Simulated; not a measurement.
# Mn2Cr4S8, LDA +U: a self-consistent calculation at fixed positions

Program: an electronic-structure code (development build), plane waves with its own PAW datasets. The cell matches entry 9012044 of the Crystallography Open Database, at 0.963 times its volume per atom.

## Input

Lengths are in Å, energies in eV and positions fractional. Keys for the starting density, mixing and convergence are left out.

```yaml
crystal:
  lattice:
    - [0.0, 4.99124578, 4.99124578]
    - [4.99124578, 0.0, 4.99124578]
    - [4.99124578, 4.99124578, 0.0]
  atoms:
    - { symbol: Mn, position: [0.0, 0.0, 0.0], spin: 4.5 }
    - { symbol: Mn, position: [0.25, 0.25, 0.25], spin: 4.5 }
    - { symbol: Cr, position: [0.625, 0.625, 0.625], spin: 3.0 }
    - { symbol: Cr, position: [0.125, 0.625, 0.625], spin: 3.0 }
    - { symbol: Cr, position: [0.625, 0.625, 0.125], spin: 3.0 }
    - { symbol: Cr, position: [0.625, 0.125, 0.625], spin: 3.0 }
    - { symbol: S, position: [0.3863, 0.3863, 0.3863] }
    - { symbol: S, position: [0.4089, 0.8637, 0.8637] }
    - { symbol: S, position: [0.3863, 0.3863, 0.8411] }
    - { symbol: S, position: [0.8637, 0.4089, 0.8637] }
    - { symbol: S, position: [0.8411, 0.3863, 0.3863] }
    - { symbol: S, position: [0.8637, 0.8637, 0.8637] }
    - { symbol: S, position: [0.3863, 0.8411, 0.3863] }
    - { symbol: S, position: [0.8637, 0.8637, 0.4089] }
kpoints:
  mp_grid: { grid: [3, 3, 3], shift: [0.0, 0.0, 0.0] }
magnetization:
  spin_polarized: true
scf:
  occupations: { method: cold, width: 0.0203 }
  lower_state_search: "off"
hamiltonian:
  pseudopotentials: { kind: paw }
  xc: lda
  hubbard:
    projectors: all-electron-ortho-atomic
    sites:
      - { species: Cr, l: d, u_eff: 3.56 }
      - { species: Mn, l: d, u_eff: 2.92 }
basis:
  ecutwfc: 420
```

## Result

- Free energy: -27928.4331 eV per cell, -1994.8881 eV per atom (its zero depends on the PAW datasets)
- Energy extrapolated to zero smearing: -27928.4331 eV per cell
- Valence electrons: 134
- k-points at the start of the run: 4
- Spin: collinear
- Total spin moment of the cell: about 22.0 μB

Electrons near each atom are the smooth valence density's integral over a sphere (radii in Å: Mn 1.40, Cr 1.40, S 1.32). The spheres may overlap, only waves up to 11 Å⁻¹ are summed, and the values aren't ionic charges. The spin moments are the program's own, from other spheres that don't overlap.

| Atom | Electrons | Spin moment, μB |
|---|---|---|
| Mn 1 | 14.25 | 4.08 |
| Mn 2 | 14.25 | 4.08 |
| Cr 3 | 13.52 | 2.97 |
| Cr 4 | 13.52 | 2.97 |
| Cr 5 | 13.52 | 2.97 |
| Cr 6 | 13.52 | 2.97 |
| S 7 | 5.50 | -0.10 |
| S 8 | 5.50 | -0.10 |
| S 9 | 5.50 | -0.10 |
| S 10 | 5.50 | -0.10 |
| S 11 | 5.50 | -0.10 |
| S 12 | 5.50 | -0.10 |
| S 13 | 5.50 | -0.10 |
| S 14 | 5.50 | -0.10 |

Long-wave Fourier components of the smooth valence density, as its integral over the cell times exp(-iG·r), in electrons:

| h k l | d, Å | Re | Im |
|---|---|---|---|
| 0 0 1 | 5.763 | -7.02 | 7.02 |
| 0 1 0 | 5.763 | -7.02 | 7.02 |
| 1 0 0 | 5.763 | -7.02 | 7.02 |
| 1 1 1 | 5.763 | -7.02 | -7.02 |
| 0 1 -1 | 3.529 | 22.9 | 0.00 |
| 1 0 -1 | 3.529 | 22.9 | 0.00 |
| 1 1 2 | 3.529 | 22.9 | 0.00 |
| 1 2 1 | 3.529 | 22.9 | 0.00 |
| 1 -1 0 | 3.529 | 22.9 | 0.00 |
| 2 1 1 | 3.529 | 22.9 | 0.00 |
| 0 1 2 | 3.010 | 23.0 | 23.0 |
| 0 2 1 | 3.010 | 23.0 | 23.0 |
| 1 0 2 | 3.010 | 23.0 | 23.0 |
| 1 1 -1 | 3.010 | 23.0 | -23.0 |

This state isn't known to be the ground state.
